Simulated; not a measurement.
# Cu2S2Fe2O2, r2SCAN with spin-orbit coupling: a self-consistent calculation at fixed positions

Program: an electronic-structure code (development build), plane waves with its own PAW datasets. The cell matches entry 7129253 of the Crystallography Open Database, at 1.034 times its volume per atom.

## Input

Lengths are in Å, energies in eV and positions fractional. Keys for the starting density, mixing and convergence are left out.

```yaml
crystal:
  lattice:
    - [3.864088, 0.0, 0.0]
    - [0.0, 3.864088, 0.0]
    - [0.0, 0.0, 8.740427]
  atoms:
    - { symbol: Cu, position: [0.75, 0.25, 0.5], spin: 1, spin_axis: [1.0, 0.0, 0.0] }
    - { symbol: Cu, position: [0.25, 0.75, 0.5], spin: 1, spin_axis: [1.0, 0.0, 0.0] }
    - { symbol: S, position: [0.25, 0.25, 0.3442] }
    - { symbol: S, position: [0.75, 0.75, 0.6558] }
    - { symbol: Fe, position: [0.25, 0.75, 0.0], spin: 4, spin_axis: [1.0, 0.0, 0.0] }
    - { symbol: Fe, position: [0.75, 0.25, 0.0], spin: 4, spin_axis: [1.0, 0.0, 0.0] }
    - { symbol: O, position: [0.25, 0.25, 0.9256] }
    - { symbol: O, position: [0.75, 0.75, 0.0744] }
kpoints:
  mp_grid: { grid: [5, 5, 2], shift: [0.0, 0.0, 0.5] }
magnetization:
  noncollinear: true
  spin_orbit: true
scf:
  occupations: { method: fermi_dirac }
hamiltonian:
  pseudopotentials: { kind: paw_fr }
  xc: r2scan
basis:
  ecutwfc: 500
```

## Result

- Free energy: -25176.1583 eV per cell, -3147.0198 eV per atom (its zero depends on the PAW datasets)
- Energy extrapolated to zero smearing: -25176.0723 eV per cell
- Valence electrons: 94
- k-points at the start of the run: 9
- Spin: spinor wavefunctions
- Total spin moment of the cell: about (9.0, 0.0, 0.0) μB

Electrons near each atom are the smooth valence density's integral over a sphere (radii in Å: Cu 1.40, S 1.32, Fe 1.40, O 0.95). The spheres may overlap, only waves up to 11 Å⁻¹ are summed, and the values aren't ionic charges. The spin moments are the program's own, under a smooth weight round each atom that overlaps its neighbours', so an atom can show some of a neighbour's spin and they needn't add up to the total.

| Atom | Electrons | Spin moment (x, y, z), μB |
|---|---|---|
| Cu 1 | 18.65 | 0.12, 0.00, 0.00 |
| Cu 2 | 18.65 | 0.12, 0.00, 0.00 |
| S 3 | 5.33 | 0.11, 0.00, 0.00 |
| S 4 | 5.33 | 0.11, 0.00, 0.00 |
| Fe 5 | 15.44 | 3.66, 0.00, 0.00 |
| Fe 6 | 15.44 | 3.66, 0.00, 0.00 |
| O 7 | 5.70 | 0.80, 0.00, 0.00 |
| O 8 | 5.70 | 0.80, 0.00, 0.00 |

Long-wave Fourier components of the smooth valence density, as its integral over the cell times exp(-iG·r), in electrons:

| h k l | d, Å | Re | Im |
|---|---|---|---|
| 0 0 1 | 8.740 | -2.02 | 0.00 |
| 0 0 2 | 4.370 | 62.5 | 0.00 |
| 0 1 1 | 3.534 | -1.01 | 0.00 |
| 0 1 -1 | 3.534 | 1.01 | 0.00 |
| 1 0 1 | 3.534 | -1.01 | 0.00 |
| 1 0 -1 | 3.534 | 1.01 | 0.00 |
| 0 0 3 | 2.913 | -0.12 | 0.00 |
| 0 1 2 | 2.895 | 11.6 | 0.00 |
| 0 1 -2 | 2.895 | -11.6 | 0.00 |
| 1 0 2 | 2.895 | 11.6 | 0.00 |
| 1 0 -2 | 2.895 | -11.6 | 0.00 |
| 1 1 0 | 2.732 | 36.2 | 0.00 |
| 1 -1 0 | 2.732 | -36.2 | 0.00 |
| 1 1 1 | 2.608 | -11.5 | 0.00 |

This state isn't known to be the ground state.
